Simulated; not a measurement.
# SiC2H6, r2SCAN: a self-consistent calculation at fixed positions

Program: an electronic-structure code (development build), plane waves with its own PAW datasets. The system is an isolated atom, molecule or cluster in a periodic box.

## Input

Lengths are in Å, energies in eV and positions fractional. Keys for the starting density, mixing and convergence are left out.

```yaml
crystal:
  lattice:
    - [9.090803, 0.0, 0.0]
    - [0.0, 10.374835, 0.0]
    - [0.0, 0.0, 11.035966]
  atoms:
    - { symbol: Si, position: [0.443434239, 0.566617153, 0.556689011] }
    - { symbol: C, position: [0.530989114, 0.437889244, 0.500043548] }
    - { symbol: C, position: [0.54641712, 0.425938811, 0.36416305] }
    - { symbol: H, position: [0.437260854, 0.593832256, 0.679815708] }
    - { symbol: H, position: [0.38869426, 0.659412149, 0.469207812] }
    - { symbol: H, position: [0.574674068, 0.372664473, 0.559820924] }
    - { symbol: H, position: [0.61130574, 0.340587851, 0.339491588] }
    - { symbol: H, position: [0.434687074, 0.403367784, 0.324902231] }
    - { symbol: H, position: [0.586440875, 0.501523363, 0.320184292] }
kpoints:
  mp_grid: { grid: [1, 1, 1], shift: [0.0, 0.0, 0.0] }
magnetization:
  spin_polarized: false
scf:
  occupations: { method: fermi_dirac }
  lower_state_search: "off"
hamiltonian:
  pseudopotentials: { kind: paw }
  xc: r2scan
basis:
  ecutwfc: 500
```

## Result

- Free energy: -1236.3357 eV per cell, -137.3706 eV per atom (its zero depends on the PAW datasets)
- Energy extrapolated to zero smearing: -1236.3357 eV per cell
- Valence electrons: 18
- k-points at the start of the run: 1
- Spin: not polarised

Electrons near each atom are the smooth valence density's integral over a sphere (radii in Å: Si 1.40, C 1.06, H 0.66). The spheres may overlap, only waves up to 11 Å⁻¹ are summed, and the values aren't ionic charges.

| Atom | Electrons |
|---|---|
| Si 1 | 4.31 |
| C 2 | 4.42 |
| C 3 | 4.71 |
| H 4 | 0.78 |
| H 5 | 0.74 |
| H 6 | 0.95 |
| H 7 | 0.87 |
| H 8 | 0.84 |
| H 9 | 1.02 |

Long-wave Fourier components of the smooth valence density, as its integral over the cell times exp(-iG·r), in electrons:

| h k l | d, Å | Re | Im |
|---|---|---|---|
| 0 0 1 | 11.036 | -13.5 | -3.14 |
| 0 1 0 | 10.375 | -14.5 | -2.44 |
| 1 0 0 | 9.091 | -15.5 | 0.79 |
| 0 1 1 | 7.559 | 7.96 | 4.09 |
| 0 1 -1 | 7.559 | 13.8 | -0.98 |
| 1 0 1 | 7.017 | 13.4 | 2.34 |
| 1 0 -1 | 7.017 | 9.76 | -3.10 |
| 1 1 0 | 6.837 | 15.0 | 1.53 |
| 1 -1 0 | 6.837 | 10.2 | -3.11 |
| 1 1 1 | 5.812 | -10.3 | -3.61 |
| 1 1 -1 | 5.812 | -12.3 | 1.40 |
| 1 -1 1 | 5.812 | -11.5 | 0.08 |
| 1 -1 -1 | 5.812 | -3.58 | 3.99 |
| 0 0 2 | 5.518 | 4.58 | 2.85 |

This state isn't known to be the ground state.
